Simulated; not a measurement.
# V2F2Br2, PBE with spin-orbit coupling: a self-consistent calculation at fixed positions

Program: an electronic-structure code (development build), plane waves with its own PAW datasets. The cell is a known structure type with other elements put in, then strained and with its atoms displaced. It was generated, and needn't be a real material.

## Input

Lengths are in Å, energies in eV and positions fractional. Keys for the starting density, mixing and convergence are left out.

```yaml
crystal:
  lattice:
    - [3.91533, 0.024483, -0.000479]
    - [0.021921, 3.49681, 0.019886]
    - [-0.001069, 0.049568, 8.678417]
  atoms:
    - { symbol: V, position: [0.24806, 0.263086, 0.110178], spin: 2, spin_axis: [-0.00012, 0.00571, 0.99998] }
    - { symbol: V, position: [0.749898, 0.746417, 0.893199], spin: -2, spin_axis: [-0.00012, 0.00571, 0.99998] }
    - { symbol: F, position: [0.250219, 0.745841, 0.961146] }
    - { symbol: F, position: [0.744254, 0.257569, 0.036092] }
    - { symbol: Br, position: [0.248735, 0.750276, 0.329008] }
    - { symbol: Br, position: [0.737905, 0.247896, 0.667757] }
kpoints:
  mp_grid: { grid: [5, 5, 2], shift: [0.0, 0.5, 0.0] }
magnetization:
  noncollinear: true
  spin_orbit: true
scf:
  occupations: { method: fermi_dirac, width: 0.0402 }
hamiltonian:
  pseudopotentials: { kind: paw_fr }
  xc: pbe
basis:
  ecutwfc: 420
```

## Result

- Free energy: -13011.6147 eV per cell, -2168.6024 eV per atom (its zero depends on the PAW datasets)
- Energy extrapolated to zero smearing: -13011.6147 eV per cell
- Valence electrons: 54
- k-points at the start of the run: 50
- Spin: spinor wavefunctions
- Total spin moment of the cell: about (0.0, 0.0, 0.0) μB

Electrons near each atom are the smooth valence density's integral over a sphere (radii in Å: V 1.40, F 0.96, Br 1.40). The spheres may overlap, only waves up to 11 Å⁻¹ are summed, and the values aren't ionic charges. The spin moments are the program's own, under a smooth weight round each atom that overlaps its neighbours', so an atom can show some of a neighbour's spin and they needn't add up to the total.

| Atom | Electrons | Spin moment (x, y, z), μB |
|---|---|---|
| V 1 | 12.18 | 0.00, 0.01, 2.36 |
| V 2 | 12.20 | 0.00, -0.01, -2.37 |
| F 3 | 6.78 | 0.00, 0.00, -0.09 |
| F 4 | 6.78 | 0.00, 0.00, 0.06 |
| Br 5 | 6.10 | 0.00, 0.00, 0.02 |
| Br 6 | 6.08 | 0.00, 0.00, -0.01 |

Long-wave Fourier components of the smooth valence density, as its integral over the cell times exp(-iG·r), in electrons:

| h k l | d, Å | Re | Im |
|---|---|---|---|
| 0 0 1 | 8.678 | 25.7 | -0.14 |
| 0 0 2 | 4.339 | 10.1 | -0.01 |
| 1 0 0 | 3.915 | -0.40 | -0.02 |
| 1 0 -1 | 3.569 | 15.6 | 0.38 |
| 1 0 1 | 3.568 | -15.6 | -0.22 |
| 0 1 0 | 3.496 | -1.35 | 0.04 |
| 0 1 1 | 3.256 | -9.04 | 0.59 |
| 0 1 -1 | 3.230 | 6.75 | -0.21 |
| 1 0 -2 | 2.907 | 6.80 | 0.36 |
| 1 0 2 | 2.906 | -6.92 | 0.69 |
| 0 0 3 | 2.893 | 5.97 | 0.62 |
| 0 1 2 | 2.738 | -24.5 | 0.66 |
| 0 1 -2 | 2.708 | 23.1 | -0.30 |
| 1 1 0 | 2.624 | -0.96 | 0.63 |

This state isn't known to be the ground state.
